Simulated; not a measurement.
# Sn, r2SCAN: a self-consistent calculation at fixed positions

Program: an electronic-structure code (development build), plane waves with its own PAW datasets. The system is an isolated atom, molecule or cluster in a periodic box.

## Input

Lengths are in Å, energies in eV and positions fractional. Keys for the starting density, mixing and convergence are left out.

```yaml
crystal:
  lattice:
    - [9.695364, 0.0, 0.0]
    - [0.0, 9.998914, 0.0]
    - [0.0, 0.0, 11.190844]
  atoms:
    - { symbol: Sn, position: [0.090336, 0.846148, 0.249131] }
kpoints:
  mp_grid: { grid: [1, 1, 1], shift: [0.0, 0.0, 0.0] }
magnetization:
  spin_polarized: false
scf:
  occupations: { method: cold, width: 0.012 }
  lower_state_search: "off"
hamiltonian:
  pseudopotentials: { kind: paw }
  xc: r2scan
basis:
  ecutwfc: 500
```

## Result

- Free energy: -6034.3126 eV per cell, -6034.3126 eV per atom (its zero depends on the PAW datasets)
- Energy extrapolated to zero smearing: -6034.3086 eV per cell
- Valence electrons: 14
- k-points at the start of the run: 1
- Spin: not polarised

Electrons near each atom are the smooth valence density's integral over a sphere (radii in Å: Sn 1.40). The spheres may overlap, only waves up to 11 Å⁻¹ are summed, and the values aren't ionic charges.

| Atom | Electrons |
|---|---|
| Sn 1 | 11.95 |

Long-wave Fourier components of the smooth valence density, as its integral over the cell times exp(-iG·r), in electrons:

| h k l | d, Å | Re | Im |
|---|---|---|---|
| 0 0 1 | 11.191 | 0.07 | -13.3 |
| 0 1 0 | 9.999 | 7.45 | 10.8 |
| 1 0 0 | 9.695 | 11.0 | -7.02 |
| 0 1 1 | 7.456 | 10.3 | -7.03 |
| 0 1 -1 | 7.456 | -10.2 | 7.15 |
| 1 0 1 | 7.328 | -6.63 | -10.5 |
| 1 0 -1 | 7.328 | 6.75 | 10.5 |
| 1 1 0 | 6.960 | 11.3 | 4.78 |
| 1 -1 0 | 6.960 | 0.45 | -12.3 |
| 1 1 1 | 5.910 | 4.63 | -10.8 |
| 1 1 -1 | 5.910 | -4.51 | 10.9 |
| 1 -1 1 | 5.910 | -11.7 | -0.49 |
| 1 -1 -1 | 5.910 | 11.7 | 0.36 |
| 0 0 2 | 5.595 | -11.5 | -0.13 |

This state isn't known to be the ground state.
